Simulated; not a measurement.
# ClSr, a composed functional: a self-consistent calculation at fixed positions

Program: an electronic-structure code (development build), plane waves with its own PAW datasets. The system is an isolated atom, molecule or cluster in a periodic box.

## Input

Lengths are in Å, energies in eV and positions fractional. Keys for the starting density, mixing and convergence are left out.

```yaml
crystal:
  lattice:
    - [10.064712, 0.0, 0.0]
    - [0.0, 12.239579, 0.0]
    - [0.0, 0.0, 9.427997]
  atoms:
    - { symbol: Cl, position: [0.442412883, 0.621589457, 0.500638407], spin: 1.0 }
    - { symbol: Sr, position: [0.557587117, 0.378410543, 0.499361593] }
kpoints:
  mp_grid: { grid: [1, 1, 1], shift: [0.0, 0.0, 0.0] }
magnetization:
  spin_polarized: true
scf:
  occupations: { method: fermi_dirac }
hamiltonian:
  pseudopotentials: { kind: paw }
  xc: { exchange: r2scan, correlation: pbe }
basis:
  ecutwfc: 500
```

## Result

- Free energy: -4639.0961 eV per cell, -2319.5480 eV per atom (its zero depends on the PAW datasets)
- Energy extrapolated to zero smearing: -4639.0960 eV per cell
- Valence electrons: 17
- k-points at the start of the run: 1
- Spin: collinear
- Total spin moment of the cell: about 1.0 μB

Electrons near each atom are the smooth valence density's integral over a sphere (radii in Å: Cl 1.28, Sr 1.40). The spheres may overlap, only waves up to 11 Å⁻¹ are summed, and the values aren't ionic charges. The spin moments are the program's own, from other spheres that don't overlap.

| Atom | Electrons | Spin moment, μB |
|---|---|---|
| Cl 1 | 6.17 | 0.01 |
| Sr 2 | 7.84 | 0.11 |

Long-wave Fourier components of the smooth valence density, as its integral over the cell times exp(-iG·r), in electrons:

| h k l | d, Å | Re | Im |
|---|---|---|---|
| 0 1 0 | 12.240 | -11.5 | -1.13 |
| 1 0 0 | 10.065 | -14.7 | 0.57 |
| 0 0 1 | 9.428 | -15.5 | -0.01 |
| 1 1 0 | 7.774 | 13.7 | 0.58 |
| 1 -1 0 | 7.774 | 6.31 | -1.19 |
| 0 1 1 | 7.469 | 10.6 | 0.96 |
| 0 1 -1 | 7.469 | 10.7 | 0.95 |
| 1 0 1 | 6.881 | 13.5 | -0.48 |
| 1 0 -1 | 6.881 | 13.5 | -0.49 |
| 0 2 0 | 6.120 | 0.52 | 1.09 |
| 1 1 1 | 5.998 | -12.6 | -0.52 |
| 1 1 -1 | 5.998 | -12.7 | -0.51 |
| 1 -1 1 | 5.998 | -5.93 | 1.08 |
| 1 -1 -1 | 5.998 | -5.83 | 1.08 |

This state isn't known to be the ground state.
